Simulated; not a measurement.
# Ge2Tl6K2, PBE: a self-consistent calculation at fixed positions

Program: an electronic-structure code (development build), plane waves with its own PAW datasets. The cell is a known structure type with other elements put in, at an estimated volume. It was generated, and needn't be a real material.

## Input

Lengths are in Å, energies in eV and positions fractional. Keys for the starting density, mixing and convergence are left out.

```yaml
crystal:
  lattice:
    - [8.169403, 0.0, 0.0]
    - [0.0, 7.098626, 0.0]
    - [-1.668806, 0.0, 5.692125]
  atoms:
    - { symbol: Ge, position: [0.1205, 0.25, 0.0738] }
    - { symbol: Ge, position: [0.8795, 0.75, 0.9262] }
    - { symbol: Tl, position: [0.1256, 0.25, 0.6761] }
    - { symbol: Tl, position: [0.8744, 0.75, 0.3239] }
    - { symbol: Tl, position: [0.3233, 0.0062, 0.1878] }
    - { symbol: Tl, position: [0.6767, 0.5062, 0.8122] }
    - { symbol: Tl, position: [0.6767, 0.9938, 0.8122] }
    - { symbol: Tl, position: [0.3233, 0.4938, 0.1878] }
    - { symbol: K, position: [0.7057, 0.25, 0.3257] }
    - { symbol: K, position: [0.2943, 0.75, 0.6743] }
kpoints:
  mp_grid: { grid: [3, 3, 3], shift: [0.0, 0.0, 0.5] }
magnetization:
  spin_polarized: false
scf:
  occupations: { method: fermi_dirac }
  lower_state_search: "off"
hamiltonian:
  pseudopotentials: { kind: paw }
  xc: pbe
basis:
  ecutwfc: 420
```

## Result

- Free energy: -80324.3404 eV per cell, -8032.4340 eV per atom (its zero depends on the PAW datasets)
- Energy extrapolated to zero smearing: -80324.2714 eV per cell
- Valence electrons: 124
- k-points at the start of the run: 10
- Spin: not polarised

Electrons near each atom are the smooth valence density's integral over a sphere (radii in Å: Ge 1.40, Tl 1.40, K 1.40). The spheres may overlap, only waves up to 11 Å⁻¹ are summed, and the values aren't ionic charges.

| Atom | Electrons |
|---|---|
| Ge 1 | 13.31 |
| Ge 2 | 13.31 |
| Tl 3 | 11.35 |
| Tl 4 | 11.35 |
| Tl 5 | 11.37 |
| Tl 6 | 11.37 |
| Tl 7 | 11.37 |
| Tl 8 | 11.37 |
| K 9 | 7.85 |
| K 10 | 7.85 |

Long-wave Fourier components of the smooth valence density, as its integral over the cell times exp(-iG·r), in electrons:

| h k l | d, Å | Re | Im |
|---|---|---|---|
| 1 0 0 | 7.839 | 10.3 | 0.00 |
| 0 0 1 | 5.692 | 22.2 | 0.00 |
| 1 0 -1 | 5.382 | 20.8 | 0.00 |
| 1 1 0 | 5.262 | -19.2 | 0.00 |
| 1 -1 0 | 5.262 | 19.2 | 0.00 |
| 0 1 1 | 4.441 | -6.33 | 0.00 |
| 0 1 -1 | 4.441 | 6.33 | 0.00 |
| 1 1 -1 | 4.289 | -22.0 | 0.00 |
| 1 -1 -1 | 4.289 | 22.0 | 0.00 |
| 1 0 1 | 4.091 | -10.2 | 0.00 |
| 2 0 0 | 3.920 | -30.1 | 0.00 |
| 2 0 -1 | 3.760 | -26.8 | 0.00 |
| 0 2 0 | 3.549 | -16.6 | 0.00 |
| 1 1 1 | 3.545 | -6.81 | 0.00 |

This state isn't known to be the ground state.
